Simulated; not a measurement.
# Cu2Sc2O4, r2SCAN: a self-consistent calculation at fixed positions

Program: an electronic-structure code (development build), plane waves with its own PAW datasets. The cell matches entry 4000165 of the Crystallography Open Database, at 0.967 times its volume per atom.

## Input

Lengths are in Å, energies in eV and positions fractional. Keys for the starting density, mixing and convergence are left out.

```yaml
crystal:
  lattice:
    - [3.19535311, 0.0, 0.0]
    - [-1.59767655, 2.76725588, 0.0]
    - [0.0, 0.0, 11.2902806]
  atoms:
    - { symbol: Cu, position: [0.3333, 0.6667, 0.25] }
    - { symbol: Cu, position: [0.6666, 0.3333, 0.75] }
    - { symbol: Sc, position: [0.0, 0.0, 0.0] }
    - { symbol: Sc, position: [0.0, 0.0, 0.5] }
    - { symbol: O, position: [0.3333, 0.6667, 0.08976] }
    - { symbol: O, position: [0.6666, 0.3333, 0.58976] }
    - { symbol: O, position: [0.3333, 0.6667, 0.41024] }
    - { symbol: O, position: [0.6667, 0.3334, 0.91024] }
kpoints:
  mp_grid: { grid: [6, 6, 2], shift: [0.0, 0.0, 0.5] }
magnetization:
  spin_polarized: false
scf:
  occupations: { method: fermi_dirac, width: 0.0463 }
hamiltonian:
  pseudopotentials: { kind: paw }
  xc: r2scan
basis:
  ecutwfc: 500
```

## Result

- Free energy: -19828.3468 eV per cell, -2478.5434 eV per atom (its zero depends on the PAW datasets)
- Energy extrapolated to zero smearing: -19828.3468 eV per cell
- Valence electrons: 84
- k-points at the start of the run: 36
- Spin: not polarised

Electrons near each atom are the smooth valence density's integral over a sphere (radii in Å: Cu 1.40, Sc 1.40, O 0.95). The spheres may overlap, only waves up to 11 Å⁻¹ are summed, and the values aren't ionic charges.

| Atom | Electrons |
|---|---|
| Cu 1 | 19.14 |
| Cu 2 | 19.14 |
| Sc 3 | 10.01 |
| Sc 4 | 10.01 |
| O 5 | 5.84 |
| O 6 | 5.84 |
| O 7 | 5.84 |
| O 8 | 5.84 |

Long-wave Fourier components of the smooth valence density, as its integral over the cell times exp(-iG·r), in electrons:

| h k l | d, Å | Re | Im |
|---|---|---|---|
| 0 0 2 | 5.645 | -7.22 | 0.00 |
| 0 0 4 | 2.823 | 29.4 | 0.00 |
| 1 0 0 | 2.767 | -10.9 | -0.01 |
| 1 -1 0 | 2.767 | -10.9 | -0.01 |
| 0 1 0 | 2.767 | -10.9 | 0.00 |
| 1 0 1 | 2.688 | -31.6 | -0.01 |
| 1 0 -1 | 2.688 | 31.6 | 0.01 |
| 1 -1 1 | 2.688 | 31.6 | 0.01 |
| 1 -1 -1 | 2.688 | -31.6 | -0.01 |
| 0 1 1 | 2.688 | 31.6 | 0.00 |
| 0 1 -1 | 2.688 | -31.6 | 0.00 |
| 1 0 2 | 2.485 | 20.4 | 0.01 |
| 1 0 -2 | 2.485 | 20.4 | 0.00 |
| 1 -1 2 | 2.485 | 20.4 | 0.00 |

This state isn't known to be the ground state.
